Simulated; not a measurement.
# Cs2Fe4S6, a composed functional: a self-consistent calculation at fixed positions

Program: an electronic-structure code (development build), plane waves with its own PAW datasets. The cell is strained, with displaced atoms. It was generated, and needn't be a real material.

## Input

Lengths are in Å, energies in eV and positions fractional. Keys for the starting density, mixing and convergence are left out.

```yaml
crystal:
  lattice:
    - [4.630073, 5.925409, -0.165664]
    - [4.493049, -5.812794, 0.097895]
    - [0.039027, 0.124741, -5.478995]
  atoms:
    - { symbol: Cs, position: [0.670772, 0.330885, 0.735911] }
    - { symbol: Cs, position: [0.335963, 0.661631, 0.248643] }
    - { symbol: Fe, position: [0.845482, 0.840468, 0.960729] }
    - { symbol: Fe, position: [0.145051, 0.118963, 0.469323] }
    - { symbol: Fe, position: [0.166669, 0.137762, 0.001333] }
    - { symbol: Fe, position: [0.871731, 0.873763, 0.499159] }
    - { symbol: S, position: [0.098221, 0.876525, 0.760618] }
    - { symbol: S, position: [0.916453, 0.132652, 0.256885] }
    - { symbol: S, position: [0.624697, 0.83775, 0.736838] }
    - { symbol: S, position: [0.381848, 0.162068, 0.25675] }
    - { symbol: S, position: [0.854943, 0.594902, 0.287975] }
    - { symbol: S, position: [0.148468, 0.39068, 0.748896] }
kpoints:
  mp_grid: { grid: [3, 3, 4], shift: [0.5, 0.5, 0.0] }
magnetization:
  spin_polarized: false
scf:
  occupations: { method: fermi_dirac }
  lower_state_search: "off"
hamiltonian:
  pseudopotentials: { kind: paw }
  xc: { exchange: r2scan, correlation: pbesol }
basis:
  ecutwfc: 500
```

## Result

- Free energy: -34807.6333 eV per cell, -2900.6361 eV per atom (its zero depends on the PAW datasets)
- Energy extrapolated to zero smearing: -34807.4754 eV per cell
- Valence electrons: 118
- k-points at the start of the run: 19
- Spin: not polarised

Electrons near each atom are the smooth valence density's integral over a sphere (radii in Å: Cs 1.40, Fe 1.40, S 1.32). The spheres may overlap, only waves up to 11 Å⁻¹ are summed, and the values aren't ionic charges.

| Atom | Electrons |
|---|---|
| Cs 1 | 6.71 |
| Cs 2 | 6.70 |
| Fe 3 | 15.90 |
| Fe 4 | 16.24 |
| Fe 5 | 15.93 |
| Fe 6 | 16.07 |
| S 7 | 5.60 |
| S 8 | 5.48 |
| S 9 | 5.48 |
| S 10 | 5.56 |
| S 11 | 5.23 |
| S 12 | 5.22 |

Long-wave Fourier components of the smooth valence density, as its integral over the cell times exp(-iG·r), in electrons:

| h k l | d, Å | Re | Im |
|---|---|---|---|
| 1 0 0 | 7.283 | 35.8 | -1.79 |
| 0 1 0 | 7.119 | 36.0 | 0.94 |
| 1 -1 0 | 5.863 | 54.7 | -5.01 |
| 0 0 1 | 5.474 | -2.33 | 0.68 |
| 1 1 0 | 4.560 | -9.08 | -0.96 |
| 1 0 1 | 4.460 | -11.9 | -1.44 |
| 0 1 -1 | 4.375 | 1.08 | -0.05 |
| 0 1 1 | 4.305 | -6.17 | 0.44 |
| 1 0 -1 | 4.296 | 5.12 | -1.94 |
| 1 -1 1 | 4.094 | 0.05 | 0.54 |
| 1 -1 -1 | 3.915 | -0.15 | -0.78 |
| 2 0 0 | 3.642 | -17.4 | 1.15 |
| 2 -1 0 | 3.624 | 31.6 | -4.10 |
| 1 -2 0 | 3.563 | 41.7 | -5.04 |

This state isn't known to be the ground state.
